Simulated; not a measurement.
# Be3F6, PBE: a self-consistent calculation at fixed positions

Program: an electronic-structure code (development build), plane waves with its own PAW datasets. The cell matches entry 1531931 of the Crystallography Open Database, at 1.006 times its volume per atom.

## Input

Lengths are in Å, energies in eV and positions fractional. Keys for the starting density, mixing and convergence are left out.

```yaml
crystal:
  lattice:
    - [2.455066, 4.252295, 0.0]
    - [-2.455066, 4.252295, 0.0]
    - [0.0, 0.0, 5.391125]
  atoms:
    - { symbol: Be, position: [0.5, 0.5, 0.0] }
    - { symbol: Be, position: [0.5, 0.0, 0.33333] }
    - { symbol: Be, position: [0.0, 0.5, 0.66667] }
    - { symbol: F, position: [0.211, 0.211, 0.5] }
    - { symbol: F, position: [0.789, 0.422, 0.83333] }
    - { symbol: F, position: [0.578, 0.211, 0.16667] }
    - { symbol: F, position: [0.789, 0.789, 0.5] }
    - { symbol: F, position: [0.211, 0.578, 0.83333] }
    - { symbol: F, position: [0.422, 0.789, 0.16667] }
kpoints:
  mp_grid: { grid: [4, 4, 4], shift: [0.0, 0.0, 0.0] }
magnetization:
  spin_polarized: false
scf:
  occupations: { method: fermi_dirac }
  lower_state_search: "off"
hamiltonian:
  pseudopotentials: { kind: paw }
  xc: pbe
basis:
  ecutwfc: 420
```

## Result

- Free energy: -5141.1084 eV per cell, -571.2343 eV per atom (its zero depends on the PAW datasets)
- Energy extrapolated to zero smearing: -5141.1084 eV per cell
- Valence electrons: 48
- k-points at the start of the run: 12
- Spin: not polarised

Electrons near each atom are the smooth valence density's integral over a sphere (radii in Å: Be 1.31, F 0.96). The spheres may overlap, only waves up to 11 Å⁻¹ are summed, and the values aren't ionic charges.

| Atom | Electrons |
|---|---|
| Be 1 | 5.58 |
| Be 2 | 5.58 |
| Be 3 | 5.58 |
| F 4 | 6.83 |
| F 5 | 6.83 |
| F 6 | 6.83 |
| F 7 | 6.83 |
| F 8 | 6.83 |
| F 9 | 6.83 |

Long-wave Fourier components of the smooth valence density, as its integral over the cell times exp(-iG·r), in electrons:

| h k l | d, Å | Re | Im |
|---|---|---|---|
| 0 1 0 | 4.252 | -5.78 | 0.00 |
| 1 1 0 | 4.252 | -5.78 | 0.00 |
| 1 0 0 | 4.252 | -5.78 | 0.00 |
| 0 1 1 | 3.339 | -7.06 | -12.2 |
| 0 1 -1 | 3.339 | -7.06 | 12.2 |
| 1 1 1 | 3.339 | 14.1 | 0.00 |
| 1 1 -1 | 3.339 | 14.1 | 0.00 |
| 1 0 1 | 3.339 | -7.06 | 12.2 |
| 1 0 -1 | 3.339 | -7.06 | -12.2 |
| 1 2 0 | 2.455 | -3.45 | 0.00 |
| 1 -1 0 | 2.455 | -3.45 | 0.00 |
| 2 1 0 | 2.455 | -3.45 | 0.00 |
| 0 1 2 | 2.277 | 4.98 | -8.63 |
| 0 1 -2 | 2.277 | 4.98 | 8.63 |

This state isn't known to be the ground state.
